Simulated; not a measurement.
# Bi2Au4, PBEsol: a self-consistent calculation at fixed positions

Program: an electronic-structure code (development build), plane waves with its own PAW datasets. The cell is strained, with displaced atoms. It was generated, and needn't be a real material.

## Input

Lengths are in Å, energies in eV and positions fractional. Keys for the starting density, mixing and convergence are left out.

```yaml
crystal:
  lattice:
    - [0.04382, 3.977399, 3.897067]
    - [3.988521, 0.058601, 3.882286]
    - [3.986283, 3.960381, 0.060838]
  atoms:
    - { symbol: Bi, position: [0.052287, 0.998464, 0.948383] }
    - { symbol: Bi, position: [0.309353, 0.229732, 0.184695] }
    - { symbol: Au, position: [0.673484, 0.629528, 0.596491] }
    - { symbol: Au, position: [0.055088, 0.617777, 0.644595] }
    - { symbol: Au, position: [0.647829, 0.643547, 0.089427] }
    - { symbol: Au, position: [0.644468, 0.119018, 0.625355] }
kpoints:
  mp_grid: { grid: [4, 4, 4], shift: [0.0, 0.5, 0.0] }
magnetization:
  spin_polarized: false
scf:
  occupations: { method: fermi_dirac, width: 0.1226 }
  lower_state_search: "off"
hamiltonian:
  pseudopotentials: { kind: paw }
  xc: pbesol
basis:
  ecutwfc: 420
```

## Result

- Free energy: -76509.7372 eV per cell, -12751.6229 eV per atom (its zero depends on the PAW datasets)
- Energy extrapolated to zero smearing: -76509.6996 eV per cell
- Valence electrons: 106
- k-points at the start of the run: 32
- Spin: not polarised

Electrons near each atom are the smooth valence density's integral over a sphere (radii in Å: Bi 1.40, Au 1.40). The spheres may overlap, only waves up to 11 Å⁻¹ are summed, and the values aren't ionic charges.

| Atom | Electrons |
|---|---|
| Bi 1 | 12.77 |
| Bi 2 | 12.76 |
| Au 3 | 18.22 |
| Au 4 | 18.40 |
| Au 5 | 18.13 |
| Au 6 | 18.05 |

Long-wave Fourier components of the smooth valence density, as its integral over the cell times exp(-iG·r), in electrons:

| h k l | d, Å | Re | Im |
|---|---|---|---|
| 1 1 1 | 4.590 | -7.63 | -14.2 |
| 1 0 0 | 4.523 | -4.82 | 18.7 |
| 0 1 0 | 4.500 | -7.59 | 12.1 |
| 0 0 1 | 4.495 | -4.98 | 16.7 |
| 0 1 1 | 3.965 | -0.12 | -1.72 |
| 1 0 1 | 3.939 | -9.07 | -0.94 |
| 1 1 0 | 3.858 | -13.7 | -1.13 |
| 1 1 2 | 2.809 | 12.8 | 5.59 |
| 2 1 1 | 2.783 | 17.9 | -11.0 |
| 1 2 1 | 2.781 | 13.3 | 7.36 |
| 1 -1 0 | 2.780 | 13.7 | -11.6 |
| 1 0 -1 | 2.749 | 11.7 | -17.5 |
| 0 1 -1 | 2.730 | 13.7 | -1.39 |
| 1 2 2 | 2.402 | 20.9 | -17.6 |

This state isn't known to be the ground state.
